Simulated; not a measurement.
# O4K2F2S2, r2SCAN: a self-consistent calculation at fixed positions

Program: an electronic-structure code (development build), plane waves with its own PAW datasets. The cell is strained, with displaced atoms. It was generated, and needn't be a real material.

## Input

Lengths are in Å, energies in eV and positions fractional. Keys for the starting density, mixing and convergence are left out.

```yaml
crystal:
  lattice:
    - [7.122987, -0.010652, 0.032228]
    - [-0.008664, 5.874785, 0.044103]
    - [-1.430773, 0.036724, 4.547857]
  atoms:
    - { symbol: O, position: [0.705547, 0.051881, 0.344307] }
    - { symbol: O, position: [0.302991, 0.525791, 0.656447] }
    - { symbol: O, position: [0.296657, 0.938741, 0.660992] }
    - { symbol: O, position: [0.692259, 0.476515, 0.360076] }
    - { symbol: K, position: [0.299374, 0.251943, 0.154795] }
    - { symbol: K, position: [0.680062, 0.75641, 0.81499] }
    - { symbol: F, position: [0.88592, 0.225118, 0.7661] }
    - { symbol: F, position: [0.112638, 0.749569, 0.236558] }
    - { symbol: S, position: [0.820135, 0.236681, 0.440059] }
    - { symbol: S, position: [0.17486, 0.757596, 0.589571] }
kpoints:
  mp_grid: { grid: [3, 3, 4], shift: [0.5, 0.5, 0.0] }
magnetization:
  spin_polarized: false
scf:
  occupations: { method: fermi_dirac }
  lower_state_search: "off"
hamiltonian:
  pseudopotentials: { kind: paw }
  xc: r2scan
basis:
  ecutwfc: 500
```

## Result

- Free energy: -8790.5350 eV per cell, -879.0535 eV per atom (its zero depends on the PAW datasets)
- Energy extrapolated to zero smearing: -8790.5350 eV per cell
- Valence electrons: 68
- k-points at the start of the run: 19
- Spin: not polarised

Electrons near each atom are the smooth valence density's integral over a sphere (radii in Å: O 0.95, K 1.40, F 0.96, S 1.32). The spheres may overlap, only waves up to 11 Å⁻¹ are summed, and the values aren't ionic charges.

| Atom | Electrons |
|---|---|
| O 1 | 6.12 |
| O 2 | 5.76 |
| O 3 | 6.12 |
| O 4 | 5.71 |
| K 5 | 7.80 |
| K 6 | 7.81 |
| F 7 | 6.94 |
| F 8 | 6.83 |
| S 9 | 8.94 |
| S 10 | 8.44 |

Long-wave Fourier components of the smooth valence density, as its integral over the cell times exp(-iG·r), in electrons:

| h k l | d, Å | Re | Im |
|---|---|---|---|
| 1 0 0 | 6.804 | 1.59 | -0.28 |
| 0 1 0 | 5.874 | 0.97 | 0.51 |
| 0 0 1 | 4.554 | -11.7 | 1.57 |
| 1 1 0 | 4.450 | 9.29 | 0.56 |
| 1 -1 0 | 4.443 | -5.90 | 1.94 |
| 1 0 -1 | 4.440 | -1.74 | -1.23 |
| 0 1 1 | 3.626 | -5.05 | 0.04 |
| 0 1 -1 | 3.573 | 6.20 | -1.73 |
| 1 -1 -1 | 3.566 | 24.0 | 0.14 |
| 1 1 -1 | 3.519 | -24.1 | -0.65 |
| 2 0 0 | 3.402 | -25.1 | -1.26 |
| 1 0 1 | 3.354 | 1.05 | -2.36 |
| 2 0 -1 | 3.220 | 19.2 | 0.70 |
| 2 1 0 | 2.946 | 17.9 | 1.77 |

This state isn't known to be the ground state.
